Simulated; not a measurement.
# O4S4La4Cu4, PBE +U: a self-consistent calculation at fixed positions

Program: an electronic-structure code (development build), plane waves with its own PAW datasets. The cell is strained, with displaced atoms. It was generated, and needn't be a real material.

## Input

Lengths are in Å, energies in eV and positions fractional. Keys for the starting density, mixing and convergence are left out.

```yaml
crystal:
  lattice:
    - [7.71847, 0.193452, -0.069211]
    - [0.096726, 4.203493, 0.013646]
    - [3.785478, 0.12581, 8.476064]
  atoms:
    - { symbol: O, position: [0.117791, 0.741869, 0.998773] }
    - { symbol: O, position: [0.632964, 0.763314, 0.998645] }
    - { symbol: O, position: [0.387486, 0.263308, 0.991569] }
    - { symbol: O, position: [0.865282, 0.257706, 0.012082] }
    - { symbol: S, position: [0.288889, 0.232359, 0.658778] }
    - { symbol: S, position: [0.795069, 0.229748, 0.667391] }
    - { symbol: S, position: [0.201383, 0.742457, 0.336344] }
    - { symbol: S, position: [0.687747, 0.74694, 0.352743] }
    - { symbol: La, position: [0.059196, 0.240404, 0.142919] }
    - { symbol: La, position: [0.550391, 0.25818, 0.149585] }
    - { symbol: La, position: [0.451716, 0.757013, 0.850439] }
    - { symbol: La, position: [0.961691, 0.721187, 0.838427] }
    - { symbol: Cu, position: [0.368603, 0.753035, 0.506476] }
    - { symbol: Cu, position: [0.874673, 0.764699, 0.493837] }
    - { symbol: Cu, position: [0.118702, 0.242059, 0.506907] }
    - { symbol: Cu, position: [0.631503, 0.243988, 0.496217] }
kpoints:
  mp_grid: { grid: [3, 4, 2], shift: [0.0, 0.5, 0.0] }
magnetization:
  spin_polarized: true
scf:
  occupations: { method: fermi_dirac }
hamiltonian:
  pseudopotentials: { kind: paw }
  xc: pbe
  hubbard: { projectors: atomic, sites: [{ species: Cu, l: d, u_eff: 3.22 }] }
basis:
  ecutwfc: 420
```

## Result

- Free energy: -57400.2692 eV per cell, -3587.5168 eV per atom (its zero depends on the PAW datasets)
- Energy extrapolated to zero smearing: -57400.2692 eV per cell
- Valence electrons: 168
- k-points at the start of the run: 12
- Spin: collinear, with every site's spin moment under 0.01 μB

Electrons near each atom are the smooth valence density's integral over a sphere (radii in Å: O 0.95, S 1.32, La 1.40, Cu 1.40). The spheres may overlap, only waves up to 11 Å⁻¹ are summed, and the values aren't ionic charges.

| Atom | Electrons |
|---|---|
| O 1 | 5.71 |
| O 2 | 5.69 |
| O 3 | 5.72 |
| O 4 | 5.71 |
| S 5 | 5.45 |
| S 6 | 5.41 |
| S 7 | 5.41 |
| S 8 | 5.45 |
| La 9 | 8.29 |
| La 10 | 8.32 |
| La 11 | 8.27 |
| La 12 | 8.25 |
| Cu 13 | 18.65 |
| Cu 14 | 18.62 |
| Cu 15 | 18.64 |
| Cu 16 | 18.59 |

Long-wave Fourier components of the smooth valence density, as the integral over the cell of the density times exp(-iG·r), in electrons:

| h k l | d, Å | Re | Im |
|---|---|---|---|
| 0 0 1 | 8.509 | -39.3 | 1.28 |
| 1 0 0 | 7.071 | 1.10 | 0.36 |
| 1 0 1 | 6.977 | 0.32 | 0.17 |
| 1 0 -1 | 4.609 | -3.38 | -0.70 |
| 1 0 2 | 4.531 | -2.39 | 0.15 |
| 0 0 2 | 4.255 | 72.2 | -1.00 |
| 0 1 0 | 4.200 | 2.64 | -0.08 |
| 2 0 1 | 3.856 | 1.52 | -0.04 |
| 0 1 1 | 3.777 | -10.1 | -0.57 |
| 0 1 -1 | 3.755 | 1.33 | -1.07 |
| 1 1 0 | 3.678 | 1.75 | 0.98 |
| 1 1 1 | 3.675 | -1.06 | -0.78 |
| 1 -1 0 | 3.547 | -1.55 | 0.91 |
| 2 0 0 | 3.536 | 4.51 | -2.17 |

This state isn't known to be the ground state.
